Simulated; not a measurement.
# PSiO4, HSE06: a self-consistent calculation at fixed positions

Program: an electronic-structure code (development build), plane waves with its own PAW datasets. The cell is a known structure type with other elements put in, at an estimated volume. It was generated, and needn't be a real material.

## Input

Lengths are in Å, energies in eV and positions fractional. Keys for the starting density, mixing and convergence are left out.

```yaml
crystal:
  lattice:
    - [0.0, 4.640534, 0.0]
    - [4.640534, 0.0, 0.0]
    - [2.320267, 2.320267, -3.556457]
  atoms:
    - { symbol: P, position: [0.0, 0.0, 0.0] }
    - { symbol: Si, position: [0.75, 0.25, 0.5] }
    - { symbol: O, position: [0.391, 0.269, 0.738] }
    - { symbol: O, position: [0.731, 0.129, 0.262] }
    - { symbol: O, position: [0.871, 0.993, 0.738] }
    - { symbol: O, position: [0.007, 0.609, 0.262] }
kpoints:
  mp_grid: { grid: [3, 3, 3], shift: [0, 0, 0] }
magnetization:
  spin_polarized: false
scf:
  occupations: { method: fermi_dirac, width: 0.0354 }
hamiltonian:
  pseudopotentials: { kind: paw }
  xc: hse06
basis:
  ecutwfc: 420
```

## Result

The hybrid ran on the mesh above. Its free energy and density were then corrected to a 5×5×5 mesh, by adding the change that a PBE run showed between the two meshes.

- Free energy: -3660.8814 eV per cell, -610.1469 eV per atom (its zero depends on the PAW datasets)
- Valence electrons: 33
- k-points at the start of the run: 6
- Spin: not polarised

Electrons near each atom are the smooth valence density's integral over a sphere (radii in Å: P 1.39, Si 1.40, O 0.95). The spheres may overlap, only waves up to 11 Å⁻¹ are summed, and the values aren't ionic charges.

| Atom | Electrons |
|---|---|
| P 1 | 7.61 |
| Si 2 | 8.96 |
| O 3 | 6.04 |
| O 4 | 6.04 |
| O 5 | 6.04 |
| O 6 | 6.04 |

Long-wave Fourier components of the smooth valence density, as its integral over the cell times exp(-iG·r), in electrons:

| h k l | d, Å | Re | Im |
|---|---|---|---|
| 0 1 0 | 3.886 | 6.34 | -6.90 |
| 0 1 1 | 3.886 | 6.34 | 6.90 |
| 1 0 0 | 3.886 | 6.34 | 6.90 |
| 1 0 1 | 3.886 | 6.34 | -6.90 |
| 0 0 1 | 3.557 | -0.85 | 0.00 |
| 1 1 1 | 3.281 | -0.15 | 0.00 |
| 1 -1 0 | 3.281 | -0.15 | 0.00 |
| 1 1 0 | 2.412 | 1.27 | 11.6 |
| 1 1 2 | 2.412 | 1.27 | -11.6 |
| 1 -1 1 | 2.412 | 1.27 | 11.6 |
| 1 -1 -1 | 2.412 | 1.27 | -11.6 |
| 0 2 1 | 2.320 | -7.34 | 0.00 |
| 2 0 1 | 2.320 | -7.34 | 0.00 |
| 0 1 2 | 2.111 | -2.63 | 2.79 |

This state isn't known to be the ground state.
